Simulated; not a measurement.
# Y2Te, r2SCAN: a self-consistent calculation at fixed positions

Program: an electronic-structure code (development build), plane waves with its own PAW datasets. The cell is a known structure type with other elements put in, at an estimated volume. It was generated, and needn't be a real material.

## Input

Lengths are in Å, energies in eV and positions fractional. Keys for the starting density, mixing and convergence are left out.

```yaml
crystal:
  lattice:
    - [0.0, 3.808667, 3.808667]
    - [3.808667, 0.0, 3.808667]
    - [3.808667, 3.808667, 0.0]
  atoms:
    - { symbol: "Y", position: [0.25, 0.25, 0.25] }
    - { symbol: "Y", position: [0.75, 0.75, 0.75] }
    - { symbol: Te, position: [0.0, 0.0, 0.0] }
kpoints:
  mp_grid: { grid: [4, 4, 4], shift: [0.0, 0.0, 0.0] }
magnetization:
  spin_polarized: false
scf:
  occupations: { method: fermi_dirac }
  lower_state_search: "off"
hamiltonian:
  pseudopotentials: { kind: paw }
  xc: r2scan
basis:
  ecutwfc: 500
```

## Result

- Free energy: -14715.6783 eV per cell, -4905.2261 eV per atom (its zero depends on the PAW datasets)
- Energy extrapolated to zero smearing: -14715.5877 eV per cell
- Valence electrons: 38
- k-points at the start of the run: 8
- Spin: not polarised

Electrons near each atom are the smooth valence density's integral over a sphere (radii in Å: Y 1.40, Te 1.40). The spheres may overlap, only waves up to 11 Å⁻¹ are summed, and the values aren't ionic charges.

| Atom | Electrons |
|---|---|
| Y 1 | 8.78 |
| Y 2 | 8.78 |
| Te 3 | 14.14 |

Long-wave Fourier components of the smooth valence density, as its integral over the cell times exp(-iG·r), in electrons:

| h k l | d, Å | Re | Im |
|---|---|---|---|
| 0 0 1 | 4.398 | 12.1 | 0.00 |
| 0 1 0 | 4.398 | 12.1 | 0.00 |
| 1 0 0 | 4.398 | 12.1 | 0.00 |
| 1 1 1 | 4.398 | 12.1 | 0.00 |
| 0 1 1 | 3.809 | -1.82 | 0.00 |
| 1 0 1 | 3.809 | -1.82 | 0.00 |
| 1 1 0 | 3.809 | -1.82 | 0.00 |
| 1 2 1 | 2.693 | 17.6 | 0.00 |
| 2 1 1 | 2.693 | 17.6 | 0.00 |
| 0 1 -1 | 2.693 | 17.6 | 0.00 |
| 1 0 -1 | 2.693 | 17.6 | 0.00 |
| 1 1 2 | 2.693 | 17.6 | 0.00 |
| 1 -1 0 | 2.693 | 17.6 | 0.00 |
| 0 1 2 | 2.297 | 7.01 | 0.00 |

This state isn't known to be the ground state.
